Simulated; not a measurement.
# O2HgCs2, PBE0 with spin-orbit coupling: a self-consistent calculation at fixed positions

Program: an electronic-structure code (development build), plane waves with its own PAW datasets. The cell is strained, with displaced atoms. It was generated, and needn't be a real material.

## Input

Lengths are in Å, energies in eV and positions fractional. Keys for the starting density, mixing and convergence are left out.

```yaml
crystal:
  lattice:
    - [0.005822, 4.406273, -0.002383]
    - [4.405441, 0.005822, 0.003179]
    - [2.20033, 2.210022, -7.345773]
  atoms:
    - { symbol: O, position: [0.127438, 0.13297, 0.717157] }
    - { symbol: O, position: [0.860687, 0.856595, 0.269283] }
    - { symbol: Hg, position: [0.983893, 0.002891, 0.997192] }
    - { symbol: Cs, position: [0.364758, 0.352988, 0.303406] }
    - { symbol: Cs, position: [0.679813, 0.639262, 0.687008] }
kpoints:
  mp_grid: { grid: [3, 3, 1], shift: [0, 0, 0] }
magnetization:
  noncollinear: true
  spin_orbit: true
scf:
  occupations: { method: fermi_dirac, width: 0.0576 }
hamiltonian:
  pseudopotentials: { kind: paw_fr }
  xc: pbe0
basis:
  ecutwfc: 420
```

## Result

The hybrid ran on the mesh above. Its free energy and density were then corrected to a 4×4×3 mesh, by adding the change that a PBE run showed between the two meshes.

- Free energy: -26309.3694 eV per cell, -5261.8739 eV per atom (its zero depends on the PAW datasets)
- Valence electrons: 50
- k-points at the start of the run: 5
- Spin: spinor wavefunctions, with every site's spin moment under 0.01 μB

Electrons near each atom are the smooth valence density's integral over a sphere (radii in Å: O 0.95, Hg 1.40, Cs 1.40). The spheres may overlap, only waves up to 11 Å⁻¹ are summed, and the values aren't ionic charges.

| Atom | Electrons |
|---|---|
| O 1 | 5.55 |
| O 2 | 5.58 |
| Hg 3 | 18.76 |
| Cs 4 | 6.70 |
| Cs 5 | 6.70 |

Long-wave Fourier components of the smooth valence density, as the integral over the cell of the density times exp(-iG·r), in electrons:

| h k l | d, Å | Re | Im |
|---|---|---|---|
| 0 0 1 | 7.346 | 11.0 | 0.10 |
| 1 0 1 | 4.222 | 16.3 | 3.01 |
| 0 1 0 | 4.221 | 16.3 | -0.21 |
| 1 0 0 | 4.219 | 17.2 | 2.59 |
| 0 1 1 | 4.218 | 17.4 | 0.24 |
| 0 0 2 | 3.673 | -1.91 | -0.72 |
| 0 1 -1 | 3.278 | 11.8 | -0.44 |
| 1 0 2 | 3.277 | 11.7 | 0.27 |
| 1 0 -1 | 3.274 | 12.0 | 0.01 |
| 0 1 2 | 3.273 | 12.0 | -0.15 |
| 1 1 1 | 3.119 | 28.5 | 1.79 |
| 1 -1 0 | 3.111 | 28.3 | 0.53 |
| 1 1 0 | 2.872 | 9.05 | 1.11 |
| 1 1 2 | 2.871 | 8.05 | 1.27 |

This state isn't known to be the ground state.
